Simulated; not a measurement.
# Pt4Cd4Sr4, a composed functional: a self-consistent calculation at fixed positions

Program: an electronic-structure code (development build), plane waves with its own PAW datasets. The cell is strained, with displaced atoms. It was generated, and needn't be a real material.

## Input

Lengths are in Å, energies in eV and positions fractional. Keys for the starting density, mixing and convergence are left out.

```yaml
crystal:
  lattice:
    - [7.611417, -0.03934, 0.066374]
    - [-0.023254, 4.51248, 0.035007]
    - [0.075693, 0.067539, 8.693243]
  atoms:
    - { symbol: Pt, position: [0.267537, 0.23411, 0.380682] }
    - { symbol: Pt, position: [0.238009, 0.750596, 0.878242] }
    - { symbol: Pt, position: [0.764141, 0.233605, 0.124602] }
    - { symbol: Pt, position: [0.738153, 0.761215, 0.631138] }
    - { symbol: Cd, position: [0.141294, 0.245612, 0.066043] }
    - { symbol: Cd, position: [0.349948, 0.767756, 0.562306] }
    - { symbol: Cd, position: [0.655356, 0.227334, 0.430412] }
    - { symbol: Cd, position: [0.859803, 0.757972, 0.936642] }
    - { symbol: Sr, position: [0.028213, 0.233148, 0.671183] }
    - { symbol: Sr, position: [0.47821, 0.744252, 0.175148] }
    - { symbol: Sr, position: [0.522212, 0.251555, 0.823304] }
    - { symbol: Sr, position: [0.964551, 0.759475, 0.314607] }
kpoints:
  mp_grid: { grid: [3, 4, 2], shift: [0.5, 0.5, 0.5] }
magnetization:
  spin_polarized: false
scf:
  occupations: { method: gaussian, width: 0.0831 }
  lower_state_search: "off"
hamiltonian:
  pseudopotentials: { kind: paw }
  xc:
    exchange: { pbe: { weight: 1.0, kappa: 0.748, mu: 0.1534 } }
    correlation: { pbe: { weight: 1.0, beta: 0.0733 } }
basis:
  ecutwfc: 420
```

## Result

- Free energy: -96452.7088 eV per cell, -8037.7257 eV per atom (its zero depends on the PAW datasets)
- Energy extrapolated to zero smearing: -96452.7011 eV per cell
- Valence electrons: 192
- k-points at the start of the run: 12
- Spin: not polarised

Electrons near each atom are the smooth valence density's integral over a sphere (radii in Å: Pt 1.40, Cd 1.40, Sr 1.40). The spheres may overlap, only waves up to 11 Å⁻¹ are summed, and the values aren't ionic charges.

| Atom | Electrons |
|---|---|
| Pt 1 | 16.90 |
| Pt 2 | 16.90 |
| Pt 3 | 16.93 |
| Pt 4 | 16.89 |
| Cd 5 | 18.76 |
| Cd 6 | 18.78 |
| Cd 7 | 18.77 |
| Cd 8 | 18.78 |
| Sr 9 | 8.07 |
| Sr 10 | 8.07 |
| Sr 11 | 8.06 |
| Sr 12 | 8.07 |

Long-wave Fourier components of the smooth valence density, as its integral over the cell times exp(-iG·r), in electrons:

| h k l | d, Å | Re | Im |
|---|---|---|---|
| 0 0 1 | 8.691 | 0.68 | -0.71 |
| 1 0 0 | 7.610 | 1.71 | 0.71 |
| 1 0 1 | 5.776 | 31.1 | 0.51 |
| 1 0 -1 | 5.676 | 28.1 | 0.54 |
| 0 1 0 | 4.512 | 10.3 | 0.18 |
| 0 0 2 | 4.346 | 28.9 | -0.19 |
| 0 1 1 | 4.030 | -44.8 | 0.26 |
| 0 1 -1 | 3.979 | 37.2 | 2.13 |
| 1 -1 0 | 3.899 | -0.88 | 1.74 |
| 1 1 0 | 3.863 | 0.22 | 1.50 |
| 2 0 0 | 3.805 | -46.2 | 2.14 |
| 1 0 2 | 3.803 | 14.4 | -4.84 |
| 1 0 -2 | 3.746 | -11.6 | -1.50 |
| 1 -1 -1 | 3.564 | 7.84 | -0.67 |

This state isn't known to be the ground state.
